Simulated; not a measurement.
# P2S2U2, r2SCAN: a self-consistent calculation at fixed positions

Program: an electronic-structure code (development build), plane waves with its own PAW datasets. The cell matches entry 9008344 of the Crystallography Open Database, at 1.037 times its volume per atom.

## Input

Lengths are in Å, energies in eV and positions fractional. Keys for the starting density, mixing and convergence are left out.

```yaml
crystal:
  lattice:
    - [3.859857, 0.0, 0.0]
    - [0.0, 3.859857, 0.0]
    - [0.0, 0.0, 8.079077]
  atoms:
    - { symbol: P, position: [0.0, 0.0, 0.0] }
    - { symbol: P, position: [0.5, 0.5, 0.0] }
    - { symbol: S, position: [0.5, 0.0, 0.65] }
    - { symbol: S, position: [0.0, 0.5, 0.35] }
    - { symbol: U, position: [0.5, 0.0, 0.265] }
    - { symbol: U, position: [0.0, 0.5, 0.735] }
kpoints:
  mp_grid: { grid: [5, 5, 3], shift: [0.0, 0.0, 0.5] }
magnetization:
  spin_polarized: false
scf:
  occupations: { method: fermi_dirac }
  lower_state_search: standard
hamiltonian:
  pseudopotentials: { kind: paw }
  xc: r2scan
basis:
  ecutwfc: 500
```

## Result

- Free energy: -31535.2501 eV per cell, -5255.8750 eV per atom (its zero depends on the PAW datasets)
- Energy extrapolated to zero smearing: -31535.0276 eV per cell
- Valence electrons: 50
- k-points at the start of the run: 12
- Spin: not polarised

Electrons near each atom are the smooth valence density's integral over a sphere (radii in Å: P 1.39, S 1.32, U 1.40). The spheres may overlap, only waves up to 11 Å⁻¹ are summed, and the values aren't ionic charges.

| Atom | Electrons |
|---|---|
| P 1 | 4.57 |
| P 2 | 4.57 |
| S 3 | 5.47 |
| S 4 | 5.47 |
| U 5 | 10.86 |
| U 6 | 10.86 |

Long-wave Fourier components of the smooth valence density, as the integral over the cell of the density times exp(-iG·r), in electrons:

| h k l | d, Å | Re | Im |
|---|---|---|---|
| 0 0 1 | 8.079 | 0.18 | 0.00 |
| 0 0 2 | 4.040 | -12.5 | 0.00 |
| 0 1 1 | 3.483 | 0.00 | -8.14 |
| 0 1 -1 | 3.483 | 0.00 | 8.14 |
| 1 0 1 | 3.483 | 0.00 | 8.14 |
| 1 0 -1 | 3.483 | 0.00 | -8.14 |
| 0 1 2 | 2.791 | 0.00 | -2.77 |
| 0 1 -2 | 2.791 | 0.00 | 2.77 |
| 1 0 2 | 2.791 | 0.00 | 2.77 |
| 1 0 -2 | 2.791 | 0.00 | -2.77 |
| 1 1 0 | 2.729 | -10.6 | 0.00 |
| 1 -1 0 | 2.729 | -10.6 | 0.00 |
| 0 0 3 | 2.693 | 8.99 | 0.00 |
| 1 1 1 | 2.586 | 5.43 | 0.00 |

This state isn't known to be the ground state.
